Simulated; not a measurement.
# Ta2Na2O6F, a composed functional: a self-consistent calculation at fixed positions

Program: an electronic-structure code (development build), plane waves with its own PAW datasets. The cell is a crystal's, with a point defect. It was generated, and needn't be a real material.

## Input

Lengths are in Å, energies in eV and positions fractional. Keys for the starting density, mixing and convergence are left out.

```yaml
crystal:
  lattice:
    - [4.090885, 0.168065, -3.925183]
    - [0.040686, 4.057808, -0.127379]
    - [4.089694, -0.086694, 3.923992]
  atoms:
    - { symbol: Ta, position: [0.007552, 0.518698, 0.487392] }
    - { symbol: Ta, position: [0.503176, 0.49536, 0.993424] }
    - { symbol: Na, position: [0.997488, 0.995367, 0.999414] }
    - { symbol: Na, position: [0.502457, 0.014362, 0.485968] }
    - { symbol: O, position: [0.247554, 0.517543, 0.251266] }
    - { symbol: O, position: [0.744742, 0.507933, 0.743372] }
    - { symbol: O, position: [0.240243, 0.476142, 0.742067] }
    - { symbol: O, position: [0.739261, 0.507228, 0.25447] }
    - { symbol: O, position: [0.994984, 0.000286, 0.482806] }
    - { symbol: O, position: [0.495242, 0.988671, 0.010842] }
    - { symbol: F, position: [0.607905, 0.968634, 0.146632] }
kpoints:
  mp_grid: { grid: [3, 5, 3], shift: [0.5, 0.0, 0.5] }
magnetization:
  spin_polarized: false
scf:
  occupations: { method: gaussian, width: 0.0347 }
  lower_state_search: "off"
hamiltonian:
  pseudopotentials: { kind: paw }
  xc: { exchange: r2scan, correlation: pbe }
basis:
  ecutwfc: 500
```

## Result

- Free energy: -27080.1988 eV per cell, -2461.8363 eV per atom (its zero depends on the PAW datasets)
- Energy extrapolated to zero smearing: -27080.1974 eV per cell
- Valence electrons: 87
- k-points at the start of the run: 23
- Spin: not polarised

Electrons near each atom are the smooth valence density's integral over a sphere (radii in Å: Ta 1.40, Na 1.40, O 0.95, F 0.96). The spheres may overlap, only waves up to 11 Å⁻¹ are summed, and the values aren't ionic charges.

| Atom | Electrons |
|---|---|
| Ta 1 | 11.81 |
| Ta 2 | 11.84 |
| Na 3 | 8.21 |
| Na 4 | 8.39 |
| O 5 | 5.88 |
| O 6 | 5.82 |
| O 7 | 5.76 |
| O 8 | 5.82 |
| O 9 | 5.79 |
| O 10 | 7.41 |
| F 11 | 8.05 |

Long-wave Fourier components of the smooth valence density, as its integral over the cell times exp(-iG·r), in electrons:

| h k l | d, Å | Re | Im |
|---|---|---|---|
| 0 0 1 | 5.661 | 3.00 | -7.12 |
| 1 0 0 | 5.657 | -4.92 | 4.01 |
| 1 0 1 | 4.090 | -12.3 | 5.86 |
| 0 1 0 | 4.051 | -7.03 | 2.08 |
| 1 0 -1 | 3.919 | -17.6 | -1.10 |
| 1 1 0 | 3.391 | -4.93 | 4.40 |
| 0 1 -1 | 3.346 | 1.36 | 6.19 |
| 0 1 1 | 3.245 | 5.58 | -4.57 |
| 1 -1 0 | 3.204 | -2.37 | 3.03 |
| 1 1 -1 | 2.911 | 11.8 | -3.73 |
| 1 1 1 | 2.907 | 16.0 | 2.73 |
| 1 -1 1 | 2.850 | 17.5 | 7.44 |
| 0 0 2 | 2.830 | 14.4 | -2.26 |
| 2 0 0 | 2.829 | 17.1 | -6.80 |

This state isn't known to be the ground state.
